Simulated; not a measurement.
# Na4I4, r2SCAN: a self-consistent calculation at fixed positions

Program: an electronic-structure code (development build), plane waves with its own PAW datasets. The cell is strained, with displaced atoms. It was generated, and needn't be a real material.

## Input

Lengths are in Å, energies in eV and positions fractional. Keys for the starting density, mixing and convergence are left out.

```yaml
crystal:
  lattice:
    - [7.259114, -0.002441, 0.000176]
    - [-0.002365, 7.276065, 0.000965]
    - [-0.000772, -0.000833, 7.471351]
  atoms:
    - { symbol: Na, position: [0.236306, 0.16865, 0.199108] }
    - { symbol: Na, position: [0.758314, 0.78569, 0.269176] }
    - { symbol: Na, position: [0.269487, 0.774974, 0.700527] }
    - { symbol: Na, position: [0.780766, 0.30319, 0.733696] }
    - { symbol: I, position: [0.538163, 0.501818, 0.978462] }
    - { symbol: I, position: [0.54983, 0.978844, 0.542688] }
    - { symbol: I, position: [0.98381, 0.502754, 0.499745] }
    - { symbol: I, position: [0.016448, 0.9899, 0.007139] }
kpoints:
  mp_grid: { grid: [3, 3, 3], shift: [0.5, 0.5, 0.0] }
magnetization:
  spin_polarized: false
scf:
  occupations: { method: fermi_dirac }
  lower_state_search: "off"
hamiltonian:
  pseudopotentials: { kind: paw }
  xc: r2scan
total_charge: -1
basis:
  ecutwfc: 500
```

## Result

- Free energy: -36072.1194 eV per cell, -4509.0149 eV per atom (its zero depends on the PAW datasets)
- Energy extrapolated to zero smearing: -36072.0896 eV per cell
- Valence electrons: 105
- k-points at the start of the run: 14
- Spin: not polarised

Electrons near each atom are the smooth valence density's integral over a sphere (radii in Å: Na 1.40, I 1.40). The spheres may overlap, only waves up to 11 Å⁻¹ are summed, and the values aren't ionic charges.

| Atom | Electrons |
|---|---|
| Na 1 | 8.33 |
| Na 2 | 8.22 |
| Na 3 | 8.23 |
| Na 4 | 8.29 |
| I 5 | 15.14 |
| I 6 | 15.18 |
| I 7 | 15.18 |
| I 8 | 15.20 |

Long-wave Fourier components of the smooth valence density, as its integral over the cell times exp(-iG·r), in electrons:

| h k l | d, Å | Re | Im |
|---|---|---|---|
| 0 0 1 | 7.471 | -1.39 | 5.55 |
| 0 1 0 | 7.276 | 4.30 | 4.68 |
| 1 0 0 | 7.259 | 2.74 | 8.36 |
| 0 1 1 | 5.213 | 2.16 | -11.2 |
| 0 1 -1 | 5.213 | 0.94 | -0.10 |
| 1 0 -1 | 5.207 | 1.16 | 1.00 |
| 1 0 1 | 5.206 | -2.00 | -12.1 |
| 1 -1 0 | 5.141 | 0.22 | -4.39 |
| 1 1 0 | 5.137 | 0.14 | -11.1 |
| 1 -1 -1 | 4.235 | 55.0 | 20.0 |
| 1 -1 1 | 4.235 | 51.9 | -39.6 |
| 1 1 -1 | 4.233 | 43.0 | -29.0 |
| 1 1 1 | 4.233 | 50.0 | 18.3 |
| 0 0 2 | 3.736 | 20.3 | -12.2 |

This state isn't known to be the ground state.
